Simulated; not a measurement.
# Ce2Al2O2C2, a composed functional: a self-consistent calculation at fixed positions

Program: an electronic-structure code (development build), plane waves with its own PAW datasets. The cell is a known structure type with other elements put in, then strained and with its atoms displaced. It was generated, and needn't be a real material.

## Input

Lengths are in Å, energies in eV and positions fractional. Keys for the starting density, mixing and convergence are left out.

```yaml
crystal:
  lattice:
    - [1.766333, 3.099759, -0.024566]
    - [-1.767211, 3.100266, -0.018019]
    - [-0.019867, -2.142387, 10.897641]
  atoms:
    - { symbol: Ce, position: [0.028304, 0.994083, 0.003951] }
    - { symbol: Ce, position: [0.495972, 0.472683, 0.509852] }
    - { symbol: Al, position: [0.687802, 0.746365, 0.21081] }
    - { symbol: Al, position: [0.236745, 0.295647, 0.776808] }
    - { symbol: O, position: [0.172769, 0.160063, 0.599776] }
    - { symbol: O, position: [0.837975, 0.772799, 0.407764] }
    - { symbol: C, position: [0.613035, 0.590384, 0.870318] }
    - { symbol: C, position: [0.383835, 0.383596, 0.133883] }
kpoints:
  mp_grid: { grid: [6, 6, 2], shift: [0.0, 0.5, 0.5] }
magnetization:
  spin_polarized: false
scf:
  occupations: { method: fermi_dirac, width: 0.0189 }
  lower_state_search: "off"
hamiltonian:
  pseudopotentials: { kind: paw }
  xc: { exchange: slater, correlation: pbe }
basis:
  ecutwfc: 420
```

## Result

- Free energy: -15238.3219 eV per cell, -1904.7902 eV per atom (its zero depends on the PAW datasets)
- Energy extrapolated to zero smearing: -15238.3096 eV per cell
- Valence electrons: 50
- k-points at the start of the run: 36
- Spin: not polarised

Electrons near each atom are the smooth valence density's integral over a sphere (radii in Å: Ce 1.40, Al 1.40, O 0.95, C 1.06). The spheres may overlap, only waves up to 11 Å⁻¹ are summed, and the values aren't ionic charges.

| Atom | Electrons |
|---|---|
| Ce 1 | 9.61 |
| Ce 2 | 9.63 |
| Al 3 | 2.25 |
| Al 4 | 2.30 |
| O 5 | 5.72 |
| O 6 | 5.63 |
| C 7 | 3.59 |
| C 8 | 3.66 |

Long-wave Fourier components of the smooth valence density, as its integral over the cell times exp(-iG·r), in electrons:

| h k l | d, Å | Re | Im |
|---|---|---|---|
| 0 0 1 | 10.883 | -3.24 | 0.60 |
| 0 0 2 | 5.441 | 17.5 | -1.92 |
| 0 0 3 | 3.627 | -3.30 | 0.53 |
| 1 1 -1 | 3.090 | -1.83 | -1.93 |
| 0 1 0 | 3.056 | -0.93 | -0.28 |
| 1 0 0 | 3.053 | 0.57 | -1.19 |
| 1 1 0 | 3.038 | 3.70 | -0.76 |
| 1 0 -1 | 3.022 | 0.12 | -0.41 |
| 0 1 -1 | 3.019 | 0.67 | -0.23 |
| 1 1 -2 | 2.911 | 8.80 | 1.42 |
| 0 1 1 | 2.870 | 6.74 | 0.56 |
| 1 0 1 | 2.864 | 5.16 | -0.86 |
| 1 0 -2 | 2.789 | 11.2 | -0.94 |
| 1 1 1 | 2.785 | 11.3 | 0.29 |

This state isn't known to be the ground state.
